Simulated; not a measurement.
# O10RbNb3Sr2, a composed functional: a self-consistent calculation at fixed positions

Program: an electronic-structure code (development build), plane waves with its own PAW datasets. The cell is strained, with displaced atoms. It was generated, and needn't be a real material.

## Input

Lengths are in Å, energies in eV and positions fractional. Keys for the starting density, mixing and convergence are left out.

```yaml
crystal:
  lattice:
    - [3.8156824, 0.01021335, 0.01272222]
    - [0.01021335, 3.82678196, 0.0103274]
    - [0.04988728, 0.04049653, 15.14692519]
  atoms:
    - { symbol: O, position: [0.00728189, 0.49411604, 0.26794027] }
    - { symbol: O, position: [0.46555884, 0.02986753, 0.27121739] }
    - { symbol: O, position: [0.02905563, 0.4894023, 0.73510628] }
    - { symbol: O, position: [0.48782914, 0.01630606, 0.73600312] }
    - { symbol: O, position: [0.01155922, 0.03909853, 0.38913466] }
    - { symbol: O, position: [0.99953777, 0.02577818, 0.60056065] }
    - { symbol: Rb, position: [0.49389661, 0.55337125, 0.50473738] }
    - { symbol: O, position: [0.98939383, 0.51928634, 0.00399412] }
    - { symbol: O, position: [0.48482828, 0.00816201, 0.9927928] }
    - { symbol: Nb, position: [0.01381399, 0.03660656, 0.00330797] }
    - { symbol: Nb, position: [0.99274911, 0.00085757, 0.28750437] }
    - { symbol: Nb, position: [0.0269695, 0.01331196, 0.7172506] }
    - { symbol: Sr, position: [0.49091516, 0.50848733, 0.14616887] }
    - { symbol: Sr, position: [0.51765987, 0.48207139, 0.84866118] }
    - { symbol: O, position: [0.01277772, 0.98503272, 0.12848835] }
    - { symbol: O, position: [0.9910691, 0.98153349, 0.87024287] }
kpoints:
  mp_grid: { grid: [5, 5, 2], shift: [0.0, 0.0, 0.5] }
magnetization:
  spin_polarized: false
scf:
  occupations: { method: fermi_dirac, width: 0.1273 }
  lower_state_search: "off"
hamiltonian:
  pseudopotentials: { kind: paw }
  xc: { exchange: r2scan, correlation: pbe }
basis:
  ecutwfc: 500
```

## Result

- Free energy: -29782.4423 eV per cell, -1861.4026 eV per atom (its zero depends on the PAW datasets)
- Energy extrapolated to zero smearing: -29782.4422 eV per cell
- Valence electrons: 128
- k-points at the start of the run: 25
- Spin: not polarised

Electrons near each atom are the smooth valence density's integral over a sphere (radii in Å: O 0.95, Rb 1.40, Nb 1.40, Sr 1.40). The spheres may overlap, only waves up to 11 Å⁻¹ are summed, and the values aren't ionic charges.

| Atom | Electrons |
|---|---|
| O 1 | 5.91 |
| O 2 | 5.93 |
| O 3 | 5.93 |
| O 4 | 5.96 |
| O 5 | 6.11 |
| O 6 | 5.78 |
| Rb 7 | 7.46 |
| O 8 | 5.92 |
| O 9 | 5.93 |
| Nb 10 | 12.66 |
| Nb 11 | 13.60 |
| Nb 12 | 12.80 |
| Sr 13 | 8.06 |
| Sr 14 | 8.10 |
| O 15 | 5.82 |
| O 16 | 5.78 |

Long-wave Fourier components of the smooth valence density, as its integral over the cell times exp(-iG·r), in electrons:

| h k l | d, Å | Re | Im |
|---|---|---|---|
| 0 0 1 | 15.146 | 17.9 | 0.14 |
| 0 0 2 | 7.573 | -15.6 | 0.68 |
| 0 0 3 | 5.049 | 15.7 | -0.68 |
| 0 1 0 | 3.827 | 27.9 | -3.90 |
| 1 0 0 | 3.816 | 28.1 | -4.97 |
| 0 0 4 | 3.787 | 23.6 | -4.83 |
| 0 1 1 | 3.715 | 2.18 | -0.77 |
| 1 0 1 | 3.706 | 2.15 | -1.06 |
| 0 1 -1 | 3.705 | 0.82 | -0.56 |
| 1 0 -1 | 3.694 | 1.82 | 1.43 |
| 0 1 2 | 3.423 | -4.58 | 3.83 |
| 1 0 2 | 3.417 | -7.61 | 1.99 |
| 0 1 -2 | 3.408 | -6.82 | 0.84 |
| 1 0 -2 | 3.398 | -4.16 | 2.44 |

This state isn't known to be the ground state.
